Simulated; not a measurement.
# Pd3Y3In3, PBE: a self-consistent calculation at fixed positions

Program: an electronic-structure code (development build), plane waves with its own PAW datasets. The cell is a known structure type with other elements put in, then strained and with its atoms displaced. It was generated, and needn't be a real material.

## Input

Lengths are in Å, energies in eV and positions fractional. Keys for the starting density, mixing and convergence are left out.

```yaml
crystal:
  lattice:
    - [3.590484, 6.70943, 0.041197]
    - [-3.74085, 6.796244, -0.020974]
    - [0.031583, 0.005931, 3.698489]
  atoms:
    - { symbol: Pd, position: [0.32739, 0.339026, 0.01311] }
    - { symbol: Pd, position: [0.670669, 0.668275, 0.994925] }
    - { symbol: "Y", position: [0.588809, 0.412455, 0.491958] }
    - { symbol: "Y", position: [0.416803, 0.003681, 0.495813] }
    - { symbol: "Y", position: [0.006565, 0.577048, 0.506444] }
    - { symbol: Pd, position: [0.001, 0.999381, 0.500786] }
    - { symbol: In, position: [0.244583, 0.749578, 0.009057] }
    - { symbol: In, position: [0.758988, 0.997651, 0.006515] }
    - { symbol: In, position: [0.994936, 0.251274, 0.014036] }
kpoints:
  mp_grid: { grid: [3, 3, 5], shift: [0.0, 0.0, 0.0] }
magnetization:
  spin_polarized: false
scf:
  occupations: { method: fermi_dirac }
  lower_state_search: "off"
hamiltonian:
  pseudopotentials: { kind: paw }
  xc: pbe
basis:
  ecutwfc: 420
```

## Result

- Free energy: -49264.7174 eV per cell, -5473.8575 eV per atom (its zero depends on the PAW datasets)
- Energy extrapolated to zero smearing: -49264.6105 eV per cell
- Valence electrons: 126
- k-points at the start of the run: 23
- Spin: not polarised

Electrons near each atom are the smooth valence density's integral over a sphere (radii in Å: Pd 1.40, Y 1.40, In 1.40). The spheres may overlap, only waves up to 11 Å⁻¹ are summed, and the values aren't ionic charges.

| Atom | Electrons |
|---|---|
| Pd 1 | 17.44 |
| Pd 2 | 17.41 |
| Y 3 | 8.93 |
| Y 4 | 8.92 |
| Y 5 | 8.97 |
| Pd 6 | 17.63 |
| In 7 | 11.71 |
| In 8 | 11.70 |
| In 9 | 11.69 |

Long-wave Fourier components of the smooth valence density, as the integral over the cell of the density times exp(-iG·r), in electrons:

| h k l | d, Å | Re | Im |
|---|---|---|---|
| 1 1 0 | 6.751 | 4.84 | 0.80 |
| 0 1 0 | 6.505 | 4.17 | -0.11 |
| 1 0 0 | 6.380 | 6.75 | 0.05 |
| 1 2 0 | 3.875 | 23.8 | 4.83 |
| 2 1 0 | 3.797 | 25.2 | -4.83 |
| 0 0 1 | 3.698 | 20.7 | -2.52 |
| 1 -1 0 | 3.665 | 23.0 | 6.22 |
| 2 2 0 | 3.376 | 4.63 | 0.98 |
| 0 2 0 | 3.252 | 4.01 | 1.07 |
| 1 1 1 | 3.248 | -11.7 | -0.05 |
| 1 1 -1 | 3.239 | -13.0 | 0.92 |
| 0 1 -1 | 3.234 | -11.1 | 0.89 |
| 1 0 1 | 3.223 | -12.5 | 0.56 |
| 0 1 1 | 3.196 | -14.5 | 0.83 |

This state isn't known to be the ground state.
